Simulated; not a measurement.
# InAu3, r2SCAN: a self-consistent calculation at fixed positions

Program: an electronic-structure code (development build), plane waves with its own PAW datasets. The cell is a known structure type with other elements put in, then strained and with its atoms displaced. It was generated, and needn't be a real material.

## Input

Lengths are in Å, energies in eV and positions fractional. Keys for the starting density, mixing and convergence are left out.

```yaml
crystal:
  lattice:
    - [4.424484, -0.093727, -0.06466]
    - [-0.058012, 2.916705, 0.035403]
    - [-0.070061, 0.061977, 4.990045]
  atoms:
    - { symbol: In, position: [0.045999, 0.978198, 0.9965] }
    - { symbol: Au, position: [0.496403, 0.51911, 0.156111] }
    - { symbol: Au, position: [0.98048, 0.48463, 0.523537] }
    - { symbol: Au, position: [0.513742, 0.893825, 0.679535] }
kpoints:
  mp_grid: { grid: [4, 6, 4], shift: [0.5, 0.5, 0.5] }
magnetization:
  spin_polarized: false
scf:
  occupations: { method: fermi_dirac, width: 0.0539 }
  lower_state_search: "off"
hamiltonian:
  pseudopotentials: { kind: paw }
  xc: r2scan
basis:
  ecutwfc: 500
```

## Result

- Free energy: -45101.3184 eV per cell, -11275.3296 eV per atom (its zero depends on the PAW datasets)
- Energy extrapolated to zero smearing: -45101.3133 eV per cell
- Valence electrons: 70
- k-points at the start of the run: 48
- Spin: not polarised

Electrons near each atom are the smooth valence density's integral over a sphere (radii in Å: In 1.40, Au 1.40). The spheres may overlap, only waves up to 11 Å⁻¹ are summed, and the values aren't ionic charges.

| Atom | Electrons |
|---|---|
| In 1 | 11.84 |
| Au 2 | 18.17 |
| Au 3 | 18.13 |
| Au 4 | 18.18 |

Long-wave Fourier components of the smooth valence density, as its integral over the cell times exp(-iG·r), in electrons:

| h k l | d, Å | Re | Im |
|---|---|---|---|
| 0 0 1 | 4.987 | -3.23 | 3.71 |
| 1 0 0 | 4.420 | -5.70 | -0.01 |
| 1 0 -1 | 3.355 | -4.92 | -5.71 |
| 1 0 1 | 3.263 | -7.66 | -3.33 |
| 0 1 0 | 2.914 | -6.46 | 8.38 |
| 0 1 1 | 2.542 | 2.85 | 13.8 |
| 0 0 2 | 2.494 | 5.71 | -19.0 |
| 0 1 -1 | 2.491 | 11.5 | -13.7 |
| 1 -1 0 | 2.480 | -1.45 | 5.15 |
| 1 1 0 | 2.389 | -1.63 | -8.84 |
| 1 -1 -1 | 2.253 | 24.9 | 9.82 |
| 2 0 0 | 2.210 | 28.9 | -1.98 |
| 1 0 -2 | 2.198 | 20.5 | -12.7 |
| 1 -1 1 | 2.189 | 16.0 | -16.9 |

This state isn't known to be the ground state.
